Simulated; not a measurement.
# NH, r2SCAN: a self-consistent calculation at fixed positions

Program: an electronic-structure code (development build), plane waves with its own PAW datasets. The system is an isolated atom, molecule or cluster in a periodic box.

## Input

Lengths are in Å, energies in eV and positions fractional. Keys for the starting density, mixing and convergence are left out.

```yaml
crystal:
  lattice:
    - [8.170969, 0.0, 0.0]
    - [0.0, 8.798434, 0.0]
    - [0.0, 0.0, 7.594488]
  atoms:
    - { symbol: "N", position: [0.473483338, 0.550638682, 0.511289135], spin: 2.0 }
    - { symbol: H, position: [0.526516662, 0.449361318, 0.488710865] }
kpoints:
  mp_grid: { grid: [1, 1, 1], shift: [0.0, 0.0, 0.0] }
magnetization:
  spin_polarized: true
scf:
  occupations: { method: gaussian, width: 0.0751 }
hamiltonian:
  pseudopotentials: { kind: paw }
  xc: r2scan
basis:
  ecutwfc: 500
```

## Result

- Free energy: -397.2847 eV per cell, -198.6424 eV per atom (its zero depends on the PAW datasets)
- Energy extrapolated to zero smearing: -397.2847 eV per cell
- Valence electrons: 6
- k-points at the start of the run: 1
- Spin: collinear
- Total spin moment of the cell: about 2.0 μB

Electrons near each atom are the smooth valence density's integral over a sphere (radii in Å: N 1.02, H 0.66). The spheres may overlap, only waves up to 11 Å⁻¹ are summed, and the values aren't ionic charges. The spin moments are the program's own, from other spheres that don't overlap.

| Atom | Electrons | Spin moment, μB |
|---|---|---|
| N 1 | 4.53 | 0.48 |
| H 2 | 1.00 | -0.01 |

Long-wave Fourier components of the smooth valence density, as its integral over the cell times exp(-iG·r), in electrons:

| h k l | d, Å | Re | Im |
|---|---|---|---|
| 0 1 0 | 8.798 | -5.36 | 1.36 |
| 1 0 0 | 8.171 | -5.55 | -0.72 |
| 0 0 1 | 7.595 | -5.56 | 0.30 |
| 1 1 0 | 5.987 | 5.27 | -0.61 |
| 1 -1 0 | 5.987 | 4.66 | 1.88 |
| 0 1 1 | 5.749 | 4.85 | -1.52 |
| 0 1 -1 | 5.749 | 5.11 | -0.98 |
| 1 0 1 | 5.563 | 5.22 | 0.38 |
| 1 0 -1 | 5.563 | 5.08 | 0.94 |
| 1 1 1 | 4.702 | -4.85 | 0.83 |
| 1 1 -1 | 4.702 | -4.96 | 0.30 |
| 1 -1 1 | 4.702 | -4.52 | -1.50 |
| 1 -1 -1 | 4.702 | -4.16 | -1.96 |
| 0 2 0 | 4.399 | 3.82 | -2.13 |

This state isn't known to be the ground state.
